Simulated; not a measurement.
# Ba2N2Ge2Se8, r2SCAN: a self-consistent calculation at fixed positions

Program: an electronic-structure code (development build), plane waves with its own PAW datasets. The cell is a known structure type with other elements put in, at an estimated volume. It was generated, and needn't be a real material.

## Input

Lengths are in Å, energies in eV and positions fractional. Keys for the starting density, mixing and convergence are left out.

```yaml
crystal:
  lattice:
    - [-10.976985, 0.0, 0.0]
    - [0.0, -5.380234, 3.259789]
    - [0.0, 5.380234, 3.259789]
  atoms:
    - { symbol: Ba, position: [0.0, 0.99968, 0.99968] }
    - { symbol: Ba, position: [0.5, 0.99968, 0.99968] }
    - { symbol: "N", position: [0.75, 0.60214, 0.26426] }
    - { symbol: "N", position: [0.25, 0.26426, 0.60214] }
    - { symbol: Ge, position: [0.75, 0.26324, 0.69656] }
    - { symbol: Ge, position: [0.25, 0.69656, 0.26324] }
    - { symbol: Se, position: [0.41699, 0.92513, 0.46627] }
    - { symbol: Se, position: [0.58301, 0.46627, 0.92513] }
    - { symbol: Se, position: [0.08301, 0.92513, 0.46627] }
    - { symbol: Se, position: [0.91699, 0.46627, 0.92513] }
    - { symbol: Se, position: [0.75, 0.89248, 0.69392] }
    - { symbol: Se, position: [0.25, 0.69392, 0.89248] }
    - { symbol: Se, position: [0.75, 0.18434, 0.30746] }
    - { symbol: Se, position: [0.25, 0.30746, 0.18434] }
kpoints:
  mp_grid: { grid: [2, 3, 3], shift: [0.5, 0.0, 0.0] }
magnetization:
  spin_polarized: false
scf:
  occupations: { method: fermi_dirac }
  lower_state_search: "off"
hamiltonian:
  pseudopotentials: { kind: paw }
  xc: r2scan
basis:
  ecutwfc: 500
```

## Result

- Free energy: -65129.7894 eV per cell, -4652.1278 eV per atom (its zero depends on the PAW datasets)
- Energy extrapolated to zero smearing: -65129.6648 eV per cell
- Valence electrons: 186
- k-points at the start of the run: 4
- Spin: not polarised

Electrons near each atom are the smooth valence density's integral over a sphere (radii in Å: Ba 1.40, N 1.02, Ge 1.40, Se 1.40). The spheres may overlap, only waves up to 11 Å⁻¹ are summed, and the values aren't ionic charges.

| Atom | Electrons |
|---|---|
| Ba 1 | 7.37 |
| Ba 2 | 7.37 |
| N 3 | 4.14 |
| N 4 | 4.14 |
| Ge 5 | 13.33 |
| Ge 6 | 13.33 |
| Se 7 | 14.97 |
| Se 8 | 14.97 |
| Se 9 | 14.97 |
| Se 10 | 14.97 |
| Se 11 | 14.99 |
| Se 12 | 14.99 |
| Se 13 | 15.02 |
| Se 14 | 15.02 |

Long-wave Fourier components of the smooth valence density, as its integral over the cell times exp(-iG·r), in electrons:

| h k l | d, Å | Re | Im |
|---|---|---|---|
| 0 0 1 | 5.576 | 9.26 | 0.39 |
| 0 1 0 | 5.576 | 9.26 | 0.39 |
| 2 0 0 | 5.489 | -47.4 | 0.00 |
| 0 1 -1 | 5.380 | -38.4 | 0.00 |
| 1 0 1 | 4.971 | -29.1 | -0.11 |
| 1 0 -1 | 4.971 | 29.1 | -0.11 |
| 1 1 0 | 4.971 | 29.1 | 0.11 |
| 1 -1 0 | 4.971 | -29.1 | 0.11 |
| 1 1 -1 | 4.831 | -2.55 | 0.00 |
| 1 -1 1 | 4.831 | 2.55 | 0.00 |
| 2 0 1 | 3.912 | 10.9 | 8.87 |
| 2 0 -1 | 3.912 | 10.9 | -8.87 |
| 2 1 0 | 3.912 | 10.9 | 8.87 |
| 2 -1 0 | 3.912 | 10.9 | -8.87 |

This state isn't known to be the ground state.
